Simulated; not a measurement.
# La2O2Se, PBE: a self-consistent calculation at fixed positions

Program: an electronic-structure code (development build), plane waves with its own PAW datasets. The cell is a known structure type with other elements put in, then strained and with its atoms displaced. It was generated, and needn't be a real material.

## Input

Lengths are in Å, energies in eV and positions fractional. Keys for the starting density, mixing and convergence are left out.

```yaml
crystal:
  lattice:
    - [0.011545, 4.108779, 0.043642]
    - [4.124319, 0.011545, -0.019985]
    - [2.09971, 1.990769, -6.436257]
  atoms:
    - { symbol: La, position: [0.332703, 0.430047, 0.279666] }
    - { symbol: La, position: [0.645695, 0.648297, 0.719803] }
    - { symbol: O, position: [0.787155, 0.251666, 0.461698] }
    - { symbol: O, position: [0.298497, 0.717364, 0.508062] }
    - { symbol: Se, position: [0.977917, 0.051734, 0.974928] }
kpoints:
  mp_grid: { grid: [5, 5, 3], shift: [0.5, 0.0, 0.5] }
magnetization:
  spin_polarized: false
scf:
  occupations: { method: fermi_dirac }
  lower_state_search: "off"
hamiltonian:
  pseudopotentials: { kind: paw }
  xc: pbe
basis:
  ecutwfc: 420
```

## Result

- Free energy: -19113.5002 eV per cell, -3822.7000 eV per atom (its zero depends on the PAW datasets)
- Energy extrapolated to zero smearing: -19113.5002 eV per cell
- Valence electrons: 50
- k-points at the start of the run: 38
- Spin: not polarised

Electrons near each atom are the smooth valence density's integral over a sphere (radii in Å: La 1.40, O 0.95, Se 1.40). The spheres may overlap, only waves up to 11 Å⁻¹ are summed, and the values aren't ionic charges.

| Atom | Electrons |
|---|---|
| La 1 | 8.26 |
| La 2 | 8.15 |
| O 3 | 5.63 |
| O 4 | 5.65 |
| Se 5 | 15.02 |

Long-wave Fourier components of the smooth valence density, as the integral over the cell of the density times exp(-iG·r), in electrons:

| h k l | d, Å | Re | Im |
|---|---|---|---|
| 0 0 1 | 6.447 | -0.13 | 1.19 |
| 0 1 1 | 3.939 | 6.80 | -0.83 |
| 1 0 0 | 3.939 | 5.88 | 1.45 |
| 0 1 0 | 3.917 | 2.23 | -2.03 |
| 1 0 1 | 3.890 | 5.83 | 2.84 |
| 0 0 2 | 3.223 | 11.4 | 5.27 |
| 1 0 -1 | 3.002 | 17.4 | 0.64 |
| 0 1 2 | 2.990 | 20.0 | -1.46 |
| 0 1 -1 | 2.961 | 17.7 | -6.52 |
| 1 0 2 | 2.938 | 13.1 | 5.42 |
| 1 1 1 | 2.919 | 9.34 | -0.96 |
| 1 -1 0 | 2.902 | 8.23 | 10.2 |
| 1 -1 -1 | 2.668 | 14.1 | -1.66 |
| 1 1 0 | 2.667 | 17.4 | -3.16 |

This state isn't known to be the ground state.
